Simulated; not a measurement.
# Cl8Zn2, a composed functional: a self-consistent calculation at fixed positions

Program: an electronic-structure code (development build), plane waves with its own PAW datasets. The cell is a known structure type with other elements put in, at an estimated volume. It was generated, and needn't be a real material.

## Input

Lengths are in Å, energies in eV and positions fractional. Keys for the starting density, mixing and convergence are left out.

```yaml
crystal:
  lattice:
    - [-4.092712, 4.092712, 3.654958]
    - [4.092712, -4.092712, 3.654958]
    - [4.092712, 4.092712, -3.654958]
  atoms:
    - { symbol: Cl, position: [0.352, 0.795, 0.557] }
    - { symbol: Cl, position: [0.795, 0.738, 0.443] }
    - { symbol: Cl, position: [0.738, 0.795, 0.943] }
    - { symbol: Cl, position: [0.795, 0.352, 0.057] }
    - { symbol: Cl, position: [0.648, 0.205, 0.443] }
    - { symbol: Cl, position: [0.205, 0.648, 0.943] }
    - { symbol: Cl, position: [0.262, 0.205, 0.057] }
    - { symbol: Cl, position: [0.205, 0.262, 0.557] }
    - { symbol: Zn, position: [0.125, 0.875, 0.25] }
    - { symbol: Zn, position: [0.875, 0.125, 0.75] }
kpoints:
  mp_grid: { grid: [4, 4, 3], shift: [0.5, 0.5, 0.5] }
magnetization:
  spin_polarized: false
scf:
  occupations: { method: fermi_dirac }
  lower_state_search: "off"
hamiltonian:
  pseudopotentials: { kind: paw }
  xc:
    exchange: { pbe: { weight: 1.0, kappa: 1.188, mu: 0.1407 } }
    correlation: lyp
basis:
  ecutwfc: 420
```

## Result

- Free energy: -15087.1773 eV per cell, -1508.7177 eV per atom (its zero depends on the PAW datasets)
- Energy extrapolated to zero smearing: -15086.8937 eV per cell
- Valence electrons: 80
- k-points at the start of the run: 16
- Spin: not polarised

Electrons near each atom are the smooth valence density's integral over a sphere (radii in Å: Cl 1.28, Zn 1.40). The spheres may overlap, only waves up to 11 Å⁻¹ are summed, and the values aren't ionic charges.

| Atom | Electrons |
|---|---|
| Cl 1 | 5.99 |
| Cl 2 | 5.99 |
| Cl 3 | 5.99 |
| Cl 4 | 5.99 |
| Cl 5 | 5.99 |
| Cl 6 | 5.99 |
| Cl 7 | 5.99 |
| Cl 8 | 5.99 |
| Zn 9 | 10.78 |
| Zn 10 | 10.78 |

Long-wave Fourier components of the smooth valence density, as its integral over the cell times exp(-iG·r), in electrons:

| h k l | d, Å | Re | Im |
|---|---|---|---|
| 0 1 0 | 5.452 | 13.4 | 0.00 |
| 0 1 -1 | 5.452 | -13.4 | 0.00 |
| 1 0 0 | 5.452 | 13.4 | 0.00 |
| 1 0 -1 | 5.452 | 13.4 | 0.00 |
| 1 -1 1 | 4.093 | -23.5 | 0.00 |
| 1 -1 -1 | 4.093 | 23.5 | 0.00 |
| 1 -2 0 | 3.273 | -3.90 | 0.00 |
| 0 1 1 | 3.273 | 3.90 | 0.00 |
| 0 1 -2 | 3.273 | -3.90 | 0.00 |
| 1 0 1 | 3.273 | -3.90 | 0.00 |
| 1 0 -2 | 3.273 | -3.90 | 0.00 |
| 1 -2 1 | 3.273 | -3.90 | 0.00 |
| 2 -1 0 | 3.273 | -3.90 | 0.00 |
| 2 -1 -1 | 3.273 | 3.90 | 0.00 |

This state isn't known to be the ground state.
